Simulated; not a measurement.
# Zn2S2, PBE: a self-consistent calculation at fixed positions

Program: an electronic-structure code (development build), plane waves with its own PAW datasets. The cell is strained, with displaced atoms. It was generated, and needn't be a real material.

## Input

Lengths are in Å, energies in eV and positions fractional. Keys for the starting density, mixing and convergence are left out.

```yaml
crystal:
  lattice:
    - [1.928672, 3.340763, -0.000163]
    - [-1.927763, 3.340238, -0.001066]
    - [0.001477, -0.00116, 6.302996]
  atoms:
    - { symbol: Zn, position: [0.6964, 0.663769, 0.994016] }
    - { symbol: Zn, position: [0.344385, 0.343084, 0.489823] }
    - { symbol: S, position: [0.67021, 0.634525, 0.383277] }
    - { symbol: S, position: [0.352721, 0.316833, 0.888084] }
kpoints:
  mp_grid: { grid: [5, 5, 3], shift: [0.0, 0.0, 0.0] }
magnetization:
  spin_polarized: false
scf:
  occupations: { method: fermi_dirac }
  lower_state_search: "off"
hamiltonian:
  pseudopotentials: { kind: paw }
  xc: pbe
basis:
  ecutwfc: 420
```

## Result

- Free energy: -8445.2415 eV per cell, -2111.3104 eV per atom (its zero depends on the PAW datasets)
- Energy extrapolated to zero smearing: -8445.2415 eV per cell
- Valence electrons: 36
- k-points at the start of the run: 38
- Spin: not polarised

Electrons near each atom are the smooth valence density's integral over a sphere (radii in Å: Zn 1.40, S 1.32). The spheres may overlap, only waves up to 11 Å⁻¹ are summed, and the values aren't ionic charges.

| Atom | Electrons |
|---|---|
| Zn 1 | 11.41 |
| Zn 2 | 11.41 |
| S 3 | 5.48 |
| S 4 | 5.44 |

Long-wave Fourier components of the smooth valence density, as its integral over the cell times exp(-iG·r), in electrons:

| h k l | d, Å | Re | Im |
|---|---|---|---|
| 0 0 1 | 6.303 | 0.12 | -0.40 |
| 1 1 0 | 3.341 | -11.6 | 1.13 |
| 1 0 0 | 3.340 | -11.3 | 1.26 |
| 0 1 0 | 3.340 | -12.8 | -0.33 |
| 0 0 2 | 3.151 | 17.9 | 7.44 |
| 1 1 -1 | 2.952 | -0.09 | -10.3 |
| 1 0 1 | 2.952 | 3.74 | 11.5 |
| 0 1 -1 | 2.952 | -1.33 | 10.2 |
| 1 0 -1 | 2.951 | -0.47 | 11.5 |
| 1 1 1 | 2.951 | -4.80 | -10.8 |
| 0 1 1 | 2.950 | 2.86 | 11.4 |
| 1 1 -2 | 2.293 | -7.07 | 2.94 |
| 0 1 -2 | 2.293 | -8.27 | 2.36 |
| 1 0 2 | 2.293 | -6.37 | -1.37 |

This state isn't known to be the ground state.
